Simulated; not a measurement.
# OSeH, a composed functional: a self-consistent calculation at fixed positions

Program: an electronic-structure code (development build), plane waves with its own PAW datasets. The system is an isolated atom, molecule or cluster in a periodic box.

## Input

Lengths are in Å, energies in eV and positions fractional. Keys for the starting density, mixing and convergence are left out.

```yaml
crystal:
  lattice:
    - [8.747165, 0.0, 0.0]
    - [0.0, 8.429077, 0.0]
    - [0.0, 0.0, 10.080158]
  atoms:
    - { symbol: O, position: [0.546796293, 0.44719687, 0.628443803], spin: 1.0 }
    - { symbol: Se, position: [0.453203707, 0.55280313, 0.476055477], spin: 0.0 }
    - { symbol: H, position: [0.543704953, 0.487180903, 0.371556197], spin: 0.0 }
kpoints:
  mp_grid: { grid: [1, 1, 1], shift: [0.0, 0.0, 0.0] }
magnetization:
  spin_polarized: true
scf:
  occupations: { method: gaussian, width: 0.0234 }
hamiltonian:
  pseudopotentials: { kind: paw }
  xc: { exchange: r2scan, correlation: pbe }
basis:
  ecutwfc: 500
```

## Result

- Free energy: -6058.2596 eV per cell, -2019.4199 eV per atom (its zero depends on the PAW datasets)
- Energy extrapolated to zero smearing: -6058.2596 eV per cell
- Valence electrons: 23
- k-points at the start of the run: 1
- Spin: collinear
- Total spin moment of the cell: about 1.0 μB

Electrons near each atom are the smooth valence density's integral over a sphere (radii in Å: O 0.95, Se 1.40, H 0.66). The spheres may overlap, only waves up to 11 Å⁻¹ are summed, and the values aren't ionic charges. The spin moments are the program's own, from other spheres that don't overlap.

| Atom | Electrons | Spin moment, μB |
|---|---|---|
| O 1 | 5.34 | 0.68 |
| Se 2 | 15.12 | 0.02 |
| H 3 | 0.75 | 0.00 |

Long-wave Fourier components of the smooth valence density, as its integral over the cell times exp(-iG·r), in electrons:

| h k l | d, Å | Re | Im |
|---|---|---|---|
| 0 0 1 | 10.080 | -19.9 | 1.46 |
| 1 0 0 | 8.747 | -20.9 | -2.38 |
| 0 1 0 | 8.429 | -20.6 | 2.85 |
| 1 0 1 | 6.607 | 16.4 | 1.47 |
| 1 0 -1 | 6.607 | 19.7 | 4.16 |
| 0 1 1 | 6.466 | 19.8 | -4.58 |
| 0 1 -1 | 6.466 | 15.8 | -1.99 |
| 1 1 0 | 6.070 | 20.6 | -0.47 |
| 1 -1 0 | 6.070 | 16.9 | 4.73 |
| 1 1 1 | 5.200 | -18.2 | 1.87 |
| 1 1 -1 | 5.200 | -17.5 | -0.92 |
| 1 -1 1 | 5.200 | -11.2 | -4.53 |
| 1 -1 -1 | 5.200 | -17.9 | -6.54 |
| 0 0 2 | 5.040 | 12.8 | -0.58 |

This state isn't known to be the ground state.
